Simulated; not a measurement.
# K3PbF6, a composed functional: a self-consistent calculation at fixed positions

Program: an electronic-structure code (development build), plane waves with its own PAW datasets. The cell is a known structure type with other elements put in, at an estimated volume, with no exact symmetry. It was generated, and needn't be a real material.

## Input

Lengths are in Å, energies in eV and positions fractional. Keys for the starting density, mixing and convergence are left out.

```yaml
crystal:
  lattice:
    - [0.09758472, 4.57672425, 4.50930601]
    - [4.39862231, 0.1114156, 4.49547513]
    - [4.58012626, 4.74439632, -0.07008835]
  atoms:
    - { symbol: K, position: [0.743704, 0.754281, 0.75809] }
    - { symbol: K, position: [0.24893, 0.25447, 0.242989] }
    - { symbol: K, position: [0.002713, 0.991128, 0.003941] }
    - { symbol: Pb, position: [0.508318, 0.49314, 0.502201] }
    - { symbol: F, position: [0.31317, 0.690771, 0.691081] }
    - { symbol: F, position: [0.679858, 0.306444, 0.695187] }
    - { symbol: F, position: [0.689555, 0.304647, 0.306172] }
    - { symbol: F, position: [0.308195, 0.688087, 0.308156] }
    - { symbol: F, position: [0.693112, 0.691783, 0.309217] }
    - { symbol: F, position: [0.310781, 0.305466, 0.685854] }
kpoints:
  mp_grid: { grid: [4, 4, 4], shift: [0.0, 0.5, 0.0] }
magnetization:
  spin_polarized: false
scf:
  occupations: { method: gaussian, width: 0.2303 }
  lower_state_search: "off"
hamiltonian:
  pseudopotentials: { kind: paw }
  xc: { exchange: r2scan, correlation: pbe }
basis:
  ecutwfc: 500
```

## Result

- Free energy: -21398.7265 eV per cell, -2139.8727 eV per atom (its zero depends on the PAW datasets)
- Energy extrapolated to zero smearing: -21398.7115 eV per cell
- Valence electrons: 83
- k-points at the start of the run: 32
- Spin: not polarised

Electrons near each atom are the smooth valence density's integral over a sphere (radii in Å: K 1.40, Pb 1.40, F 0.96). The spheres may overlap, only waves up to 11 Å⁻¹ are summed, and the values aren't ionic charges.

| Atom | Electrons |
|---|---|
| K 1 | 7.81 |
| K 2 | 7.81 |
| K 3 | 7.84 |
| Pb 4 | 16.17 |
| F 5 | 7.01 |
| F 6 | 7.04 |
| F 7 | 7.01 |
| F 8 | 6.91 |
| F 9 | 6.98 |
| F 10 | 6.97 |

Long-wave Fourier components of the smooth valence density, as its integral over the cell times exp(-iG·r), in electrons:

| h k l | d, Å | Re | Im |
|---|---|---|---|
| 0 0 1 | 5.387 | -17.3 | -0.12 |
| 1 1 1 | 5.277 | -17.7 | -0.02 |
| 1 0 0 | 5.128 | -18.7 | 0.30 |
| 0 1 0 | 5.105 | -17.6 | -0.24 |
| 1 0 1 | 4.598 | 19.9 | -1.39 |
| 1 1 0 | 4.537 | 19.5 | 1.04 |
| 0 1 1 | 4.434 | 19.4 | 1.07 |
| 1 1 2 | 3.295 | 18.4 | -0.64 |
| 0 1 -1 | 3.248 | 18.5 | 0.50 |
| 2 1 1 | 3.211 | 18.6 | -1.03 |
| 1 0 -1 | 3.200 | 18.5 | 0.95 |
| 1 2 1 | 3.143 | 17.3 | 0.42 |
| 1 -1 0 | 3.098 | 18.1 | -0.79 |
| 1 0 2 | 2.823 | -1.14 | 0.29 |

This state isn't known to be the ground state.
